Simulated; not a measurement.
# Co2C2O6, a composed functional: a self-consistent calculation at fixed positions

Program: an electronic-structure code (development build), plane waves with its own PAW datasets. The cell is disordered. It was generated, and needn't be a real material.

## Input

Lengths are in Å, energies in eV and positions fractional. Keys for the starting density, mixing and convergence are left out.

```yaml
crystal:
  lattice:
    - [4.951346, -0.035586, -0.349996]
    - [0.129602, 4.689891, -0.846906]
    - [-0.713007, -0.179846, 4.125412]
  atoms:
    - { symbol: Co, position: [0.976801, 0.372381, 0.506621] }
    - { symbol: Co, position: [0.58408, 0.156299, 0.922315] }
    - { symbol: C, position: [0.440846, 0.349491, 0.430896] }
    - { symbol: C, position: [0.785398, 0.869824, 0.316663] }
    - { symbol: O, position: [0.023654, 0.625959, 0.066044] }
    - { symbol: O, position: [0.206806, 0.791527, 0.512759] }
    - { symbol: O, position: [0.959902, 0.89616, 0.793403] }
    - { symbol: O, position: [0.309103, 0.900294, 0.139535] }
    - { symbol: O, position: [0.533991, 0.645313, 0.899538] }
    - { symbol: O, position: [0.146428, 0.246199, 0.020178] }
kpoints:
  mp_grid: { grid: [4, 4, 5], shift: [0.0, 0.5, 0.5] }
magnetization:
  spin_polarized: false
scf:
  occupations: { method: fermi_dirac, width: 0.04 }
  lower_state_search: "off"
hamiltonian:
  pseudopotentials: { kind: paw }
  xc: { exchange: slater, correlation: lyp }
basis:
  ecutwfc: 420
```

## Result

- Free energy: -13797.6054 eV per cell, -1379.7605 eV per atom (its zero depends on the PAW datasets)
- Energy extrapolated to zero smearing: -13797.5722 eV per cell
- Valence electrons: 78
- k-points at the start of the run: 40
- Spin: not polarised

Electrons near each atom are the smooth valence density's integral over a sphere (radii in Å: Co 1.39, C 1.06, O 0.95). The spheres may overlap, only waves up to 11 Å⁻¹ are summed, and the values aren't ionic charges.

| Atom | Electrons |
|---|---|
| Co 1 | 16.10 |
| Co 2 | 16.16 |
| C 3 | 3.08 |
| C 4 | 3.08 |
| O 5 | 5.32 |
| O 6 | 5.29 |
| O 7 | 5.32 |
| O 8 | 5.29 |
| O 9 | 5.28 |
| O 10 | 5.34 |

Long-wave Fourier components of the smooth valence density, as the integral over the cell of the density times exp(-iG·r), in electrons:

| h k l | d, Å | Re | Im |
|---|---|---|---|
| 1 0 0 | 4.819 | 7.33 | -0.90 |
| 0 1 0 | 4.648 | 1.15 | -9.25 |
| 0 0 1 | 3.969 | 7.61 | 5.17 |
| 1 0 -1 | 3.499 | -12.6 | 5.98 |
| 0 1 -1 | 3.413 | 9.45 | -2.23 |
| 1 -1 0 | 3.382 | -18.2 | -1.43 |
| 1 1 0 | 3.310 | -4.88 | 2.54 |
| 1 1 -1 | 3.071 | 5.71 | 9.58 |
| 1 0 1 | 2.759 | -23.6 | -1.03 |
| 0 1 1 | 2.735 | 15.3 | 2.50 |
| 1 -1 -1 | 2.582 | 2.51 | -9.62 |
| 1 -1 1 | 2.566 | 3.31 | -7.59 |
| 2 0 0 | 2.409 | 18.7 | -8.40 |
| 0 2 0 | 2.324 | -10.3 | 4.82 |

This state isn't known to be the ground state. Spin polarisation was switched off, and a magnetic state may lie much lower.
